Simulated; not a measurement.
# Rb2Ag2K4, a composed functional: a self-consistent calculation at fixed positions

Program: an electronic-structure code (development build), plane waves with its own PAW datasets. The cell is a known structure type with other elements put in, at an estimated volume. It was generated, and needn't be a real material.

## Input

Lengths are in Å, energies in eV and positions fractional. Keys for the starting density, mixing and convergence are left out.

```yaml
crystal:
  lattice:
    - [5.516724, 4.377855, 0.0]
    - [5.516724, -4.377855, 0.0]
    - [0.0, 0.0, -6.6138]
  atoms:
    - { symbol: Rb, position: [0.2302, 0.7698, 0.75] }
    - { symbol: Rb, position: [0.7698, 0.2302, 0.25] }
    - { symbol: Ag, position: [0.496, 0.496, 0.0] }
    - { symbol: Ag, position: [0.504, 0.504, 0.5] }
    - { symbol: K, position: [0.678, 0.976, 0.737] }
    - { symbol: K, position: [0.322, 0.024, 0.237] }
    - { symbol: K, position: [0.976, 0.678, 0.263] }
    - { symbol: K, position: [0.024, 0.322, 0.763] }
kpoints:
  mp_grid: { grid: [2, 2, 2], shift: [0, 0, 0] }
magnetization:
  spin_polarized: false
scf:
  occupations: { method: fermi_dirac, width: 0.118 }
hamiltonian:
  pseudopotentials: { kind: paw }
  xc: { preset: r2scan0, exx: 0.217 }
basis:
  ecutwfc: 500
```

## Result

The hybrid ran on the mesh above. Its free energy and density were then corrected to a 3×3×3 mesh, by adding the change that an r2SCAN run showed between the two meshes.

- Free energy: -27928.4026 eV per cell, -3491.0503 eV per atom (its zero depends on the PAW datasets)
- Valence electrons: 92
- k-points at the start of the run: 6
- Spin: not polarised

Electrons near each atom are the smooth valence density's integral over a sphere (radii in Å: Rb 1.40, Ag 1.40, K 1.40). The spheres may overlap, only waves up to 11 Å⁻¹ are summed, and the values aren't ionic charges.

| Atom | Electrons |
|---|---|
| Rb 1 | 7.53 |
| Rb 2 | 7.53 |
| Ag 3 | 17.98 |
| Ag 4 | 17.98 |
| K 5 | 7.84 |
| K 6 | 7.84 |
| K 7 | 7.84 |
| K 8 | 7.84 |

Long-wave Fourier components of the smooth valence density, as its integral over the cell times exp(-iG·r), in electrons:

| h k l | d, Å | Re | Im |
|---|---|---|---|
| 1 0 0 | 6.859 | -24.8 | 0.00 |
| 0 1 0 | 6.859 | -24.8 | 0.00 |
| 1 1 0 | 5.517 | 30.8 | 0.00 |
| 0 1 1 | 4.761 | -2.13 | -1.98 |
| 0 1 -1 | 4.761 | 2.13 | -1.98 |
| 1 0 1 | 4.761 | 2.13 | -1.98 |
| 1 0 -1 | 4.761 | -2.13 | -1.98 |
| 1 -1 0 | 4.378 | 12.5 | 0.00 |
| 1 1 1 | 4.236 | 0.00 | -0.08 |
| 1 1 -1 | 4.236 | 0.00 | -0.08 |
| 1 -1 1 | 3.651 | -19.4 | 0.00 |
| 1 -1 -1 | 3.651 | 19.4 | 0.00 |
| 2 0 0 | 3.429 | 22.0 | 0.00 |
| 0 2 0 | 3.429 | 22.0 | 0.00 |

This state isn't known to be the ground state.
